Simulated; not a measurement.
# C3H4, a composed functional: a self-consistent calculation at fixed positions

Program: an electronic-structure code (development build), plane waves with its own PAW datasets. The system is an isolated atom, molecule or cluster in a periodic box.

## Input

Lengths are in Å, energies in eV and positions fractional. Keys for the starting density, mixing and convergence are left out.

```yaml
crystal:
  lattice:
    - [9.577748, 0.0, 0.0]
    - [0.0, 11.611329, 0.0]
    - [0.0, 0.0, 9.339539]
  atoms:
    - { symbol: C, position: [0.479158316, 0.406577128, 0.436594057], spin: 0.0 }
    - { symbol: C, position: [0.425974475, 0.502185864, 0.503335266], spin: 1.0 }
    - { symbol: C, position: [0.510809793, 0.616456136, 0.517283611], spin: 1.0 }
    - { symbol: H, position: [0.584348806, 0.417523207, 0.386733493], spin: 0.0 }
    - { symbol: H, position: [0.415651194, 0.327651376, 0.410915804], spin: 0.0 }
    - { symbol: H, position: [0.489470506, 0.645354433, 0.613266507], spin: 0.0 }
    - { symbol: H, position: [0.499469901, 0.672348624, 0.431075135], spin: 0.0 }
kpoints:
  mp_grid: { grid: [1, 1, 1], shift: [0.0, 0.0, 0.0] }
magnetization:
  spin_polarized: true
scf:
  occupations: { method: fermi_dirac }
hamiltonian:
  pseudopotentials: { kind: paw }
  xc: { exchange: r2scan, correlation: pbe }
basis:
  ecutwfc: 500
```

## Result

- Free energy: -814.9925 eV per cell, -116.4275 eV per atom (its zero depends on the PAW datasets)
- Energy extrapolated to zero smearing: -814.9925 eV per cell
- Valence electrons: 16
- k-points at the start of the run: 1
- Spin: collinear
- Total spin moment of the cell: about 0.0 μB

Electrons near each atom are the smooth valence density's integral over a sphere (radii in Å: C 1.06, H 0.66). The spheres may overlap, only waves up to 11 Å⁻¹ are summed, and the values aren't ionic charges. The spin moments are the program's own, from other spheres that don't overlap.

| Atom | Electrons | Spin moment, μB |
|---|---|---|
| C 1 | 4.43 | -0.04 |
| C 2 | 4.05 | 0.27 |
| C 3 | 4.34 | -0.09 |
| H 4 | 0.83 | 0.02 |
| H 5 | 0.83 | 0.01 |
| H 6 | 1.03 | 0.00 |
| H 7 | 0.94 | 0.00 |

Long-wave Fourier components of the smooth valence density, as its integral over the cell times exp(-iG·r), in electrons:

| h k l | d, Å | Re | Im |
|---|---|---|---|
| 0 1 0 | 11.611 | -12.3 | 0.72 |
| 1 0 0 | 9.578 | -14.5 | -2.04 |
| 0 0 1 | 9.339 | -14.1 | -1.82 |
| 1 1 0 | 7.388 | 10.6 | 0.91 |
| 1 -1 0 | 7.388 | 11.6 | 2.60 |
| 0 1 1 | 7.277 | 9.10 | 0.51 |
| 0 1 -1 | 7.277 | 12.8 | -2.20 |
| 1 0 1 | 6.687 | 12.7 | 3.49 |
| 1 0 -1 | 6.687 | 12.9 | 0.28 |
| 0 2 0 | 5.806 | 4.50 | -0.39 |
| 1 1 1 | 5.795 | -7.69 | -1.76 |
| 1 1 -1 | 5.795 | -11.1 | 0.32 |
| 1 -1 1 | 5.795 | -12.0 | -3.94 |
| 1 -1 -1 | 5.795 | -8.66 | -1.19 |

This state isn't known to be the ground state.
